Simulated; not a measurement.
# Mn2Sb2, PBE +U: a self-consistent calculation at fixed positions

Program: an electronic-structure code (development build), plane waves with its own PAW datasets. The cell is a known structure type with other elements put in, at an estimated volume. It was generated, and needn't be a real material.

## Input

Lengths are in Å, energies in eV and positions fractional. Keys for the starting density, mixing and convergence are left out.

```yaml
crystal:
  lattice:
    - [5.49061638, 2.74530819, 2.74530819]
    - [2.74530819, 5.49061638, 2.74530819]
    - [2.74530819, 2.74530819, 5.49061638]
  atoms:
    - { symbol: Mn, position: [0.0, 0.0, 0.0], spin: 4.0 }
    - { symbol: Mn, position: [0.5, 0.5, 0.5], spin: 4.0 }
    - { symbol: Sb, position: [0.25, 0.25, 0.25] }
    - { symbol: Sb, position: [0.75, 0.75, 0.75] }
kpoints:
  mp_grid: { grid: [5, 5, 5], shift: [0.0, 0.0, 0.0] }
magnetization:
  spin_polarized: true
scf:
  occupations: { method: fermi_dirac }
hamiltonian:
  pseudopotentials: { kind: paw }
  xc: pbe
  hubbard:
    projectors: all-electron-ortho-atomic
    sites: [{ species: Mn, l: d, u_eff: 6.27 }]
basis:
  ecutwfc: 420
```

## Result

- Free energy: -20761.8802 eV per cell, -5190.4700 eV per atom (its zero depends on the PAW datasets)
- Energy extrapolated to zero smearing: -20761.8487 eV per cell
- Valence electrons: 60
- k-points at the start of the run: 19
- Spin: collinear
- Total spin moment of the cell: about 8.4 μB

Electrons near each atom are the smooth valence density's integral over a sphere (radii in Å: Mn 1.40, Sb 1.40). The spheres may overlap, only waves up to 11 Å⁻¹ are summed, and the values aren't ionic charges. The spin moments are the program's own, from other spheres that don't overlap.

| Atom | Electrons | Spin moment, μB |
|---|---|---|
| Mn 1 | 14.13 | 4.36 |
| Mn 2 | 14.13 | 4.36 |
| Sb 3 | 13.35 | -0.23 |
| Sb 4 | 13.35 | -0.23 |

Long-wave Fourier components of the smooth valence density, as its integral over the cell times exp(-iG·r), in electrons:

| h k l | d, Å | Re | Im |
|---|---|---|---|
| 1 0 1 | 3.170 | 2.63 | 0.00 |
| 0 1 1 | 3.170 | 2.63 | 0.00 |
| 1 1 0 | 3.170 | 2.63 | 0.00 |
| 2 2 2 | 3.170 | 2.61 | 0.00 |
| 1 1 2 | 2.745 | 35.9 | 0.00 |
| 1 2 1 | 2.745 | 35.9 | 0.00 |
| 2 1 1 | 2.745 | 35.9 | 0.00 |
| 3 2 3 | 1.941 | 25.8 | 0.00 |
| 0 1 -1 | 1.941 | 25.8 | 0.00 |
| 1 0 -1 | 1.941 | 25.8 | 0.00 |
| 1 -1 0 | 1.941 | 25.8 | 0.00 |
| 2 3 3 | 1.941 | 25.8 | 0.00 |
| 3 3 2 | 1.941 | 25.8 | 0.00 |
| 3 1 2 | 1.655 | 3.10 | 0.00 |

This state isn't known to be the ground state.
